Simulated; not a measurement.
# Gd4Rb2Cu2S8, LDA: a self-consistent calculation at fixed positions

Program: an electronic-structure code (development build), plane waves with its own PAW datasets. The cell is strained, with displaced atoms. It was generated, and needn't be a real material.

## Input

Lengths are in Å, energies in eV and positions fractional. Keys for the starting density, mixing and convergence are left out.

```yaml
crystal:
  lattice:
    - [3.898562, -0.047205, -0.009755]
    - [2.030116, -6.741114, 0.001308]
    - [0.033666, 0.012466, -13.217276]
  atoms:
    - { symbol: Gd, position: [0.34904, 0.27415, 0.934319] }
    - { symbol: Gd, position: [0.673194, 0.715342, 0.427666] }
    - { symbol: Gd, position: [0.656231, 0.764676, 0.056559] }
    - { symbol: Gd, position: [0.386195, 0.278867, 0.545764] }
    - { symbol: Rb, position: [0.082735, 0.741541, 0.750079] }
    - { symbol: Rb, position: [0.915741, 0.220567, 0.248415] }
    - { symbol: Cu, position: [0.793647, 0.315882, 0.757088] }
    - { symbol: Cu, position: [0.077366, 0.693828, 0.243855] }
    - { symbol: S, position: [0.427088, 0.125013, 0.743768] }
    - { symbol: S, position: [0.581927, 0.832428, 0.234709] }
    - { symbol: S, position: [0.237893, 0.486542, 0.390422] }
    - { symbol: S, position: [0.729435, 0.526117, 0.880902] }
    - { symbol: S, position: [0.701241, 0.520801, 0.614809] }
    - { symbol: S, position: [0.251921, 0.508792, 0.095634] }
    - { symbol: S, position: [0.959992, 0.011136, 0.998408] }
    - { symbol: S, position: [0.035912, 0.988878, 0.484145] }
kpoints:
  mp_grid: { grid: [5, 3, 2], shift: [0.0, 0.5, 0.5] }
magnetization:
  spin_polarized: false
scf:
  occupations: { method: gaussian, width: 0.1971 }
  lower_state_search: "off"
hamiltonian:
  pseudopotentials: { kind: paw }
  xc: lda
basis:
  ecutwfc: 420
```

## Result

- Free energy: -62913.7425 eV per cell, -3932.1089 eV per atom (its zero depends on the PAW datasets)
- Energy extrapolated to zero smearing: -62912.5582 eV per cell
- Valence electrons: 176
- k-points at the start of the run: 15
- Spin: not polarised

Electrons near each atom are the smooth valence density's integral over a sphere (radii in Å: Gd 1.40, Rb 1.40, Cu 1.40, S 1.32). The spheres may overlap, only waves up to 11 Å⁻¹ are summed, and the values aren't ionic charges.

| Atom | Electrons |
|---|---|
| Gd 1 | 15.99 |
| Gd 2 | 16.08 |
| Gd 3 | 16.15 |
| Gd 4 | 15.98 |
| Rb 5 | 7.54 |
| Rb 6 | 7.47 |
| Cu 7 | 18.94 |
| Cu 8 | 19.28 |
| S 9 | 5.39 |
| S 10 | 5.96 |
| S 11 | 5.63 |
| S 12 | 5.52 |
| S 13 | 5.44 |
| S 14 | 5.46 |
| S 15 | 5.42 |
| S 16 | 5.30 |

Long-wave Fourier components of the smooth valence density, as its integral over the cell times exp(-iG·r), in electrons:

| h k l | d, Å | Re | Im |
|---|---|---|---|
| 0 0 1 | 13.217 | 2.13 | -1.42 |
| 0 1 0 | 6.716 | -23.5 | 2.79 |
| 0 0 2 | 6.609 | -1.04 | 5.21 |
| 0 1 -1 | 5.992 | -43.1 | 5.25 |
| 0 1 1 | 5.983 | 51.5 | -1.68 |
| 0 1 -2 | 4.715 | 3.03 | 0.48 |
| 0 1 2 | 4.706 | 11.7 | -6.45 |
| 0 0 3 | 4.406 | -4.74 | -4.37 |
| 1 1 0 | 3.768 | -14.6 | 11.3 |
| 1 0 0 | 3.719 | -2.20 | 11.1 |
| 0 1 -3 | 3.687 | -15.5 | 6.34 |
| 0 1 3 | 3.680 | 20.9 | 5.22 |
| 1 1 1 | 3.627 | 7.77 | 12.2 |
| 1 1 -1 | 3.619 | -14.1 | -10.8 |

This state isn't known to be the ground state.
